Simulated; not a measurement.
# HoS2K, PBE: a self-consistent calculation at fixed positions

Program: an electronic-structure code (development build), plane waves with its own PAW datasets. The cell is a known structure type with other elements put in, at an estimated volume. It was generated, and needn't be a real material.

## Input

Lengths are in Å, energies in eV and positions fractional. Keys for the starting density, mixing and convergence are left out.

```yaml
crystal:
  lattice:
    - [1.96870265, 3.40988952, 0.0]
    - [-1.96870265, 3.40988952, 0.0]
    - [-1.96870265, 1.13662687, 7.35819011]
  atoms:
    - { symbol: Ho, position: [0.5, 0.0, 0.5], spin: 4, spin_axis: [1.0, 0.0, 0.0] }
    - { symbol: S, position: [0.2315, 0.537, 0.6945] }
    - { symbol: S, position: [0.7685, 0.463, 0.3055] }
    - { symbol: K, position: [0.0, 0.0, 0.0] }
kpoints:
  mp_grid: { grid: [5, 6, 3], shift: [0.0, 0.0, 0.0] }
magnetization:
  noncollinear: true
  spin_orbit: false
  spin_spiral: { q: [-0.143, 0.424, -0.308] }
scf:
  occupations: { method: fermi_dirac }
hamiltonian:
  pseudopotentials: { kind: paw }
  xc: pbe
basis:
  ecutwfc: 420
```

## Result

- Free energy: -14668.3627 eV per cell, -3667.0907 eV per atom (its zero depends on the PAW datasets)
- Energy extrapolated to zero smearing: -14668.3546 eV per cell
- Valence electrons: 42
- k-points at the start of the run: 46
- Spin: spinor wavefunctions

Electrons near each atom are the smooth valence density's integral over a sphere (radii in Å: Ho 1.40, S 1.32, K 1.40). The spheres may overlap, only waves up to 11 Å⁻¹ are summed, and the values aren't ionic charges. The spin moments are the program's own, under a smooth weight round each atom that overlaps its neighbours', so an atom can show some of a neighbour's spin and they needn't add up to the total. Each is in the spiral's frame at its atom.

| Atom | Electrons | Spin moment (x, y, z), μB |
|---|---|---|
| Ho 1 | 18.89 | 3.69, 0.00, 0.00 |
| S 2 | 5.43 | 0.00, 0.01, 0.00 |
| S 3 | 5.43 | 0.00, -0.01, 0.00 |
| K 4 | 7.86 | 0.00, 0.00, 0.00 |

Long-wave Fourier components of the smooth valence density, as its integral over the cell times exp(-iG·r), in electrons:

| h k l | d, Å | Re | Im |
|---|---|---|---|
| 0 0 1 | 7.358 | -14.8 | 0.00 |
| 0 0 2 | 3.679 | 15.5 | 0.00 |
| 0 1 1 | 3.370 | -8.11 | 0.00 |
| 1 0 0 | 3.370 | -8.11 | 0.00 |
| 1 1 0 | 3.370 | -8.11 | 0.00 |
| 1 0 -1 | 3.258 | 13.6 | 0.00 |
| 1 1 1 | 3.258 | 13.6 | 0.00 |
| 0 1 0 | 3.258 | 13.6 | 0.00 |
| 1 0 1 | 2.901 | 22.6 | 0.00 |
| 0 1 2 | 2.901 | 22.6 | 0.00 |
| 1 1 -1 | 2.901 | 22.6 | 0.00 |
| 0 1 -1 | 2.699 | -5.51 | 0.00 |
| 1 0 -2 | 2.699 | -5.51 | 0.00 |
| 1 1 2 | 2.699 | -5.51 | 0.00 |

This state isn't known to be the ground state. An open f shell has many self-consistent states, and a run often ends in a higher one.
